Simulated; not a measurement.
# MnCa15S16, PBE +U: a self-consistent calculation at fixed positions

Program: an electronic-structure code (development build), plane waves with its own PAW datasets. The cell is a crystal's, with a point defect. It was generated, and needn't be a real material.

## Input

Lengths are in Å, energies in eV and positions fractional. Keys for the starting density, mixing and convergence are left out.

```yaml
crystal:
  lattice:
    - [-5.64302994, 5.64302994, 5.64302994]
    - [5.64302994, -5.64302994, 5.64302994]
    - [5.64302994, 5.64302994, -5.64302994]
  atoms:
    - { symbol: Mn, position: [0.0, 0.0, 0.0], spin: 5.0 }
    - { symbol: Ca, position: [0.0, 0.25, 0.75] }
    - { symbol: Ca, position: [0.0, 0.5, 0.5] }
    - { symbol: Ca, position: [0.0, 0.75, 0.25] }
    - { symbol: Ca, position: [0.25, 0.0, 0.75] }
    - { symbol: Ca, position: [0.25, 0.25, 0.5] }
    - { symbol: Ca, position: [0.25, 0.5, 0.25] }
    - { symbol: Ca, position: [0.25, 0.75, 0.0] }
    - { symbol: Ca, position: [0.5, 0.0, 0.5] }
    - { symbol: Ca, position: [0.5, 0.25, 0.25] }
    - { symbol: Ca, position: [0.5, 0.5, 0.0] }
    - { symbol: Ca, position: [0.5, 0.75, 0.75] }
    - { symbol: Ca, position: [0.75, 0.0, 0.25] }
    - { symbol: Ca, position: [0.75, 0.25, 0.0] }
    - { symbol: Ca, position: [0.75, 0.5, 0.75] }
    - { symbol: Ca, position: [0.75, 0.75, 0.5] }
    - { symbol: S, position: [0.5, 0.5, 0.5] }
    - { symbol: S, position: [0.5, 0.75, 0.25] }
    - { symbol: S, position: [0.5, 0.0, 0.0] }
    - { symbol: S, position: [0.5, 0.25, 0.75] }
    - { symbol: S, position: [0.75, 0.5, 0.25] }
    - { symbol: S, position: [0.75, 0.75, 0.0] }
    - { symbol: S, position: [0.75, 0.0, 0.75] }
    - { symbol: S, position: [0.75, 0.25, 0.5] }
    - { symbol: S, position: [0.0, 0.5, 0.0] }
    - { symbol: S, position: [0.0, 0.75, 0.75] }
    - { symbol: S, position: [0.0, 0.0, 0.5] }
    - { symbol: S, position: [0.0, 0.25, 0.25] }
    - { symbol: S, position: [0.25, 0.5, 0.75] }
    - { symbol: S, position: [0.25, 0.75, 0.5] }
    - { symbol: S, position: [0.25, 0.0, 0.25] }
    - { symbol: S, position: [0.25, 0.25, 0.0] }
kpoints:
  mp_grid: { grid: [3, 3, 3], shift: [0.0, 0.0, 0.0] }
magnetization:
  spin_polarized: true
scf:
  occupations: { method: fermi_dirac, width: 0.0117 }
hamiltonian:
  pseudopotentials: { kind: paw }
  xc: pbe
  hubbard:
    projectors: all-electron-ortho-atomic
    sites: [{ species: Mn, l: d, u_eff: 2.69 }]
basis:
  ecutwfc: 420
```

## Result

- Free energy: -45649.8117 eV per cell, -1426.5566 eV per atom (its zero depends on the PAW datasets)
- Energy extrapolated to zero smearing: -45649.8117 eV per cell
- Valence electrons: 261
- k-points at the start of the run: 4
- Spin: collinear

Electrons near each atom are the smooth valence density's integral over a sphere (radii in Å: Mn 1.40, Ca 1.40, S 1.32). The spheres may overlap, only waves up to 11 Å⁻¹ are summed, and the values aren't ionic charges. The spin moments are the program's own, from other spheres that don't overlap.

| Atom | Electrons | Spin moment, μB |
|---|---|---|
| Mn 1 | 13.58 | 4.59 |
| Ca 2 | 8.49 | 0.00 |
| Ca 3 | 8.49 | 0.01 |
| Ca 4 | 8.49 | 0.00 |
| Ca 5 | 8.49 | 0.00 |
| Ca 6 | 8.49 | 0.00 |
| Ca 7 | 8.49 | 0.00 |
| Ca 8 | 8.49 | 0.00 |
| Ca 9 | 8.49 | 0.01 |
| Ca 10 | 8.49 | 0.00 |
| Ca 11 | 8.49 | 0.01 |
| Ca 12 | 8.49 | 0.00 |
| Ca 13 | 8.49 | 0.00 |
| Ca 14 | 8.49 | 0.00 |
| Ca 15 | 8.49 | 0.00 |
| Ca 16 | 8.49 | 0.00 |
| S 17 | 5.42 | 0.00 |
| S 18 | 5.42 | 0.00 |
| S 19 | 5.42 | 0.00 |
| S 20 | 5.42 | 0.00 |
| S 21 | 5.42 | 0.00 |
| S 22 | 5.39 | 0.02 |
| S 23 | 5.39 | 0.02 |
| S 24 | 5.42 | 0.00 |
| S 25 | 5.42 | 0.00 |
| S 26 | 5.39 | 0.02 |
| S 27 | 5.42 | 0.00 |
| S 28 | 5.39 | 0.02 |
| S 29 | 5.42 | 0.00 |
| S 30 | 5.42 | 0.00 |
| S 31 | 5.39 | 0.02 |
| S 32 | 5.39 | 0.02 |

Eigenvalues of the Hubbard occupation matrices (spin up; spin down):

- Mn 1 3d: 1.00 1.00 1.00 1.00 1.00; 0.02 0.02 0.02 0.10 0.10

Long-wave Fourier components of the smooth valence density, as its integral over the cell times exp(-iG·r), in electrons:

| h k l | d, Å | Re | Im |
|---|---|---|---|
| 0 0 1 | 7.980 | 5.03 | 0.00 |
| 0 1 0 | 7.980 | 5.03 | 0.00 |
| 0 1 -1 | 7.980 | 5.03 | 0.00 |
| 1 0 0 | 7.980 | 5.03 | 0.00 |
| 1 0 -1 | 7.980 | 5.03 | 0.00 |
| 1 -1 0 | 7.980 | 5.03 | 0.00 |
| 1 1 -1 | 5.643 | 4.98 | 0.00 |
| 1 -1 1 | 5.643 | 4.98 | 0.00 |
| 1 -1 -1 | 5.643 | 4.98 | 0.00 |
| 0 1 1 | 4.607 | 4.97 | 0.00 |
| 0 1 -2 | 4.607 | 4.97 | 0.00 |
| 0 2 -1 | 4.607 | 4.97 | 0.00 |
| 1 0 1 | 4.607 | 4.97 | 0.00 |
| 1 0 -2 | 4.607 | 4.97 | 0.00 |

This state isn't known to be the ground state.
